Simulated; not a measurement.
# Au5Eu, PBE +U: a self-consistent calculation at fixed positions

Program: an electronic-structure code (development build), plane waves with its own PAW datasets. The cell is strained, with displaced atoms. It was generated, and needn't be a real material.

## Input

Lengths are in Å, energies in eV and positions fractional. Keys for the starting density, mixing and convergence are left out.

```yaml
crystal:
  lattice:
    - [5.515487, 0.001366, 0.000906]
    - [-2.75656, 4.77589, -0.000105]
    - [0.000744, 0.00033, 4.524001]
  atoms:
    - { symbol: Au, position: [0.384393, 0.695581, 0.993844] }
    - { symbol: Au, position: [0.629432, 0.270868, 0.01091] }
    - { symbol: Eu, position: [0.001124, 0.005892, 0.995514] }
    - { symbol: Au, position: [0.529125, 0.009737, 0.428111] }
    - { symbol: Au, position: [0.505039, 0.533835, 0.480908] }
    - { symbol: Au, position: [0.054457, 0.518356, 0.489471] }
kpoints:
  mp_grid: { grid: [4, 4, 4], shift: [0.0, 0.0, 0.0] }
magnetization:
  spin_polarized: true
scf:
  occupations: { method: fermi_dirac }
hamiltonian:
  pseudopotentials: { kind: paw }
  xc: pbe
  hubbard:
    projectors: atomic
    sites: [{ species: Eu, l: f, u: 6.77, j: 0.44 }]
basis:
  ecutwfc: 420
```

## Result

- Free energy: -74512.3654 eV per cell, -12418.7276 eV per atom (its zero depends on the PAW datasets)
- Energy extrapolated to zero smearing: -74512.3251 eV per cell
- Valence electrons: 112
- k-points at the start of the run: 36
- Spin: collinear
- Total spin moment of the cell: about 7.2 μB

Electrons near each atom are the smooth valence density's integral over a sphere (radii in Å: Au 1.40, Eu 1.40). The spheres may overlap, only waves up to 11 Å⁻¹ are summed, and the values aren't ionic charges. The spin moments are the program's own, from other spheres that don't overlap.

| Atom | Electrons | Spin moment, μB |
|---|---|---|
| Au 1 | 18.18 | 0.00 |
| Au 2 | 18.17 | 0.00 |
| Eu 3 | 14.87 | 6.89 |
| Au 4 | 18.36 | 0.01 |
| Au 5 | 18.13 | 0.01 |
| Au 6 | 18.02 | 0.00 |

Eigenvalues of the Hubbard occupation matrices (spin up; spin down):

- Eu 3 4f: 0.99 0.99 1.00 1.00 1.00 1.00 1.00; 0.00 0.00 0.00 0.00 0.00 0.00 0.00

Long-wave Fourier components of the smooth valence density, as the integral over the cell of the density times exp(-iG·r), in electrons:

| h k l | d, Å | Re | Im |
|---|---|---|---|
| 1 0 0 | 4.778 | -25.3 | -0.99 |
| 0 1 0 | 4.777 | -9.23 | 2.83 |
| 1 -1 0 | 4.776 | -17.8 | 10.9 |
| 0 0 1 | 4.524 | -0.66 | -9.52 |
| 1 0 1 | 3.285 | 5.98 | 9.12 |
| 0 1 1 | 3.285 | 16.9 | -7.35 |
| 1 -1 1 | 3.285 | 9.08 | 1.22 |
| 0 1 -1 | 3.284 | 19.3 | -1.43 |
| 1 0 -1 | 3.284 | 2.52 | -4.20 |
| 1 -1 -1 | 3.284 | 9.08 | -9.67 |
| 1 1 0 | 2.758 | 17.5 | 5.53 |
| 2 -1 0 | 2.758 | 19.9 | -2.78 |
| 1 -2 0 | 2.757 | 19.0 | -9.30 |
| 2 0 0 | 2.389 | 33.1 | -9.81 |

This state isn't known to be the ground state.
